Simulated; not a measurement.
# Cs2SbAgCl6, PBE with spin-orbit coupling: a self-consistent calculation at fixed positions

Program: an electronic-structure code (development build), plane waves with its own PAW datasets. The cell is strained, with displaced atoms. It was generated, and needn't be a real material.

## Input

Lengths are in Å, energies in eV and positions fractional. Keys for the starting density, mixing and convergence are left out.

```yaml
crystal:
  lattice:
    - [-0.008184, 5.345608, 5.364449]
    - [5.395062, -0.019953, 5.376217]
    - [5.380862, 5.343176, -0.005752]
  atoms:
    - { symbol: Cs, position: [0.243845, 0.254613, 0.244733] }
    - { symbol: Cs, position: [0.741421, 0.755357, 0.743851] }
    - { symbol: Sb, position: [0.003038, 0.015933, 0.986733] }
    - { symbol: Ag, position: [0.505743, 0.486314, 0.494604] }
    - { symbol: Cl, position: [0.761913, 0.25127, 0.244989] }
    - { symbol: Cl, position: [0.246527, 0.743102, 0.246802] }
    - { symbol: Cl, position: [0.243846, 0.755954, 0.749772] }
    - { symbol: Cl, position: [0.751073, 0.244173, 0.757008] }
    - { symbol: Cl, position: [0.238362, 0.24808, 0.750432] }
    - { symbol: Cl, position: [0.743161, 0.745065, 0.260563] }
kpoints:
  mp_grid: { grid: [3, 3, 3], shift: [0.0, 0.0, 0.5] }
magnetization:
  noncollinear: true
  spin_orbit: true
scf:
  occupations: { method: fermi_dirac }
hamiltonian:
  pseudopotentials: { kind: paw_fr }
  xc: pbe
basis:
  ecutwfc: 420
```

## Result

- Free energy: -31919.7406 eV per cell, -3191.9741 eV per atom (its zero depends on the PAW datasets)
- Energy extrapolated to zero smearing: -31919.7405 eV per cell
- Valence electrons: 94
- k-points at the start of the run: 14
- Spin: spinor wavefunctions, with every site's spin moment under 0.01 μB

Electrons near each atom are the smooth valence density's integral over a sphere (radii in Å: Cs 1.40, Sb 1.40, Ag 1.40, Cl 1.28). The spheres may overlap, only waves up to 11 Å⁻¹ are summed, and the values aren't ionic charges.

| Atom | Electrons |
|---|---|
| Cs 1 | 6.68 |
| Cs 2 | 6.68 |
| Sb 3 | 12.82 |
| Ag 4 | 17.88 |
| Cl 5 | 6.21 |
| Cl 6 | 6.20 |
| Cl 7 | 6.19 |
| Cl 8 | 6.22 |
| Cl 9 | 6.23 |
| Cl 10 | 6.19 |

Long-wave Fourier components of the smooth valence density, as its integral over the cell times exp(-iG·r), in electrons:

| h k l | d, Å | Re | Im |
|---|---|---|---|
| 0 1 0 | 6.222 | -4.26 | -2.59 |
| 1 0 0 | 6.204 | -3.37 | 0.41 |
| 0 0 1 | 6.200 | -4.21 | 0.38 |
| 1 1 1 | 6.191 | -3.43 | -1.75 |
| 0 1 1 | 5.392 | 27.7 | 1.96 |
| 1 1 0 | 5.373 | 27.7 | -1.63 |
| 1 0 1 | 5.354 | 27.8 | 0.03 |
| 1 2 1 | 3.808 | 24.0 | 1.76 |
| 1 -1 0 | 3.807 | 24.1 | 0.34 |
| 1 0 -1 | 3.804 | 24.3 | -2.33 |
| 0 1 -1 | 3.799 | 24.1 | -3.06 |
| 1 1 2 | 3.791 | 24.1 | 2.90 |
| 2 1 1 | 3.787 | 24.2 | -0.76 |
| 0 2 1 | 3.254 | -4.39 | -3.82 |

This state isn't known to be the ground state.
